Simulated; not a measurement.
# Cl6B2, PBE: a self-consistent calculation at fixed positions

Program: an electronic-structure code (development build), plane waves with its own PAW datasets. The cell is a known structure type with other elements put in, then strained and with its atoms displaced. It was generated, and needn't be a real material.

## Input

Lengths are in Å, energies in eV and positions fractional. Keys for the starting density, mixing and convergence are left out.

```yaml
crystal:
  lattice:
    - [3.082262, 5.273488, -0.005259]
    - [3.004203, -5.228225, 0.020228]
    - [2.168369, 0.032109, -6.515165]
  atoms:
    - { symbol: Cl, position: [0.743301, 0.753932, 0.749765] }
    - { symbol: Cl, position: [0.261363, 0.272558, 0.256945] }
    - { symbol: Cl, position: [0.405033, 0.111226, 0.765788] }
    - { symbol: Cl, position: [0.900956, 0.58884, 0.220507] }
    - { symbol: Cl, position: [0.602552, 0.896287, 0.223592] }
    - { symbol: Cl, position: [0.111012, 0.410738, 0.767565] }
    - { symbol: B, position: [0.446587, 0.461737, 0.644622] }
    - { symbol: B, position: [0.541713, 0.546975, 0.335667] }
kpoints:
  mp_grid: { grid: [4, 4, 3], shift: [0.5, 0.0, 0.0] }
magnetization:
  spin_polarized: false
scf:
  occupations: { method: fermi_dirac, width: 0.1305 }
  lower_state_search: "off"
hamiltonian:
  pseudopotentials: { kind: paw }
  xc: pbe
basis:
  ecutwfc: 420
```

## Result

- Free energy: -6791.4176 eV per cell, -848.9272 eV per atom (its zero depends on the PAW datasets)
- Energy extrapolated to zero smearing: -6791.2347 eV per cell
- Valence electrons: 48
- k-points at the start of the run: 24
- Spin: not polarised

Electrons near each atom are the smooth valence density's integral over a sphere (radii in Å: Cl 1.28, B 1.15). The spheres may overlap, only waves up to 11 Å⁻¹ are summed, and the values aren't ionic charges.

| Atom | Electrons |
|---|---|
| Cl 1 | 6.04 |
| Cl 2 | 6.14 |
| Cl 3 | 6.09 |
| Cl 4 | 6.07 |
| Cl 5 | 6.13 |
| Cl 6 | 6.14 |
| B 7 | 2.56 |
| B 8 | 2.68 |

Long-wave Fourier components of the smooth valence density, as its integral over the cell times exp(-iG·r), in electrons:

| h k l | d, Å | Re | Im |
|---|---|---|---|
| 0 0 1 | 6.520 | 0.34 | -0.04 |
| 1 -1 0 | 5.250 | 8.48 | 1.14 |
| 1 0 0 | 5.090 | -4.85 | -0.24 |
| 0 1 0 | 5.037 | -5.35 | -0.02 |
| 1 0 1 | 4.696 | 5.05 | 0.71 |
| 0 1 1 | 4.640 | 4.29 | 1.45 |
| 1 -1 1 | 4.099 | -2.74 | 0.04 |
| 1 -1 -1 | 4.080 | -3.09 | -0.37 |
| 1 0 -1 | 3.560 | -0.66 | 0.66 |
| 0 1 -1 | 3.548 | -0.55 | -0.17 |
| 0 0 2 | 3.260 | -23.3 | -0.83 |
| 1 0 2 | 3.176 | 3.67 | 0.10 |
| 0 1 2 | 3.154 | 3.82 | 0.25 |
| 1 1 1 | 3.015 | -4.26 | -0.28 |

This state isn't known to be the ground state.
